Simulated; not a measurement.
# LuCsS2, r2SCAN: a self-consistent calculation at fixed positions

Program: an electronic-structure code (development build), plane waves with its own PAW datasets. The cell is a known structure type with other elements put in, at an estimated volume. It was generated, and needn't be a real material.

## Input

Lengths are in Å, energies in eV and positions fractional. Keys for the starting density, mixing and convergence are left out.

```yaml
crystal:
  lattice:
    - [4.078623, 0.0, 0.0]
    - [-2.039312, 3.532197, 0.0]
    - [-2.039312, 1.177399, 7.52963]
  atoms:
    - { symbol: Lu, position: [0.5, 0.5, 0.5] }
    - { symbol: Cs, position: [0.0, 0.0, 0.0] }
    - { symbol: S, position: [0.23369, 0.76631, 0.70107] }
    - { symbol: S, position: [0.76631, 0.23369, 0.29893] }
kpoints:
  mp_grid: { grid: [5, 5, 3], shift: [0.0, 0.0, 0.5] }
magnetization:
  spin_polarized: false
scf:
  occupations: { method: fermi_dirac }
  lower_state_search: "off"
hamiltonian:
  pseudopotentials: { kind: paw }
  xc: r2scan
basis:
  ecutwfc: 500
```

## Result

- Free energy: -22249.2437 eV per cell, -5562.3109 eV per atom (its zero depends on the PAW datasets)
- Energy extrapolated to zero smearing: -22249.2437 eV per cell
- Valence electrons: 46
- k-points at the start of the run: 24
- Spin: not polarised

Electrons near each atom are the smooth valence density's integral over a sphere (radii in Å: Lu 1.40, Cs 1.40, S 1.32). The spheres may overlap, only waves up to 11 Å⁻¹ are summed, and the values aren't ionic charges.

| Atom | Electrons |
|---|---|
| Lu 1 | 22.69 |
| Cs 2 | 6.75 |
| S 3 | 5.40 |
| S 4 | 5.40 |

Long-wave Fourier components of the smooth valence density, as its integral over the cell times exp(-iG·r), in electrons:

| h k l | d, Å | Re | Im |
|---|---|---|---|
| 0 0 1 | 7.530 | -19.0 | 0.00 |
| 0 0 2 | 3.765 | 17.4 | 0.00 |
| 0 1 0 | 3.490 | -13.9 | 0.00 |
| 1 0 0 | 3.490 | -13.9 | 0.00 |
| 1 -1 -1 | 3.490 | -13.9 | 0.00 |
| 1 -1 0 | 3.371 | 15.6 | 0.00 |
| 0 1 1 | 3.371 | 15.6 | 0.00 |
| 1 0 -1 | 3.371 | 15.6 | 0.00 |
| 0 1 -1 | 2.995 | 25.1 | 0.00 |
| 1 0 1 | 2.995 | 25.1 | 0.00 |
| 1 -1 -2 | 2.995 | 25.1 | 0.00 |
| 1 -1 1 | 2.783 | -11.6 | 0.00 |
| 0 1 2 | 2.783 | -11.6 | 0.00 |
| 1 0 -2 | 2.783 | -11.6 | 0.00 |

This state isn't known to be the ground state.
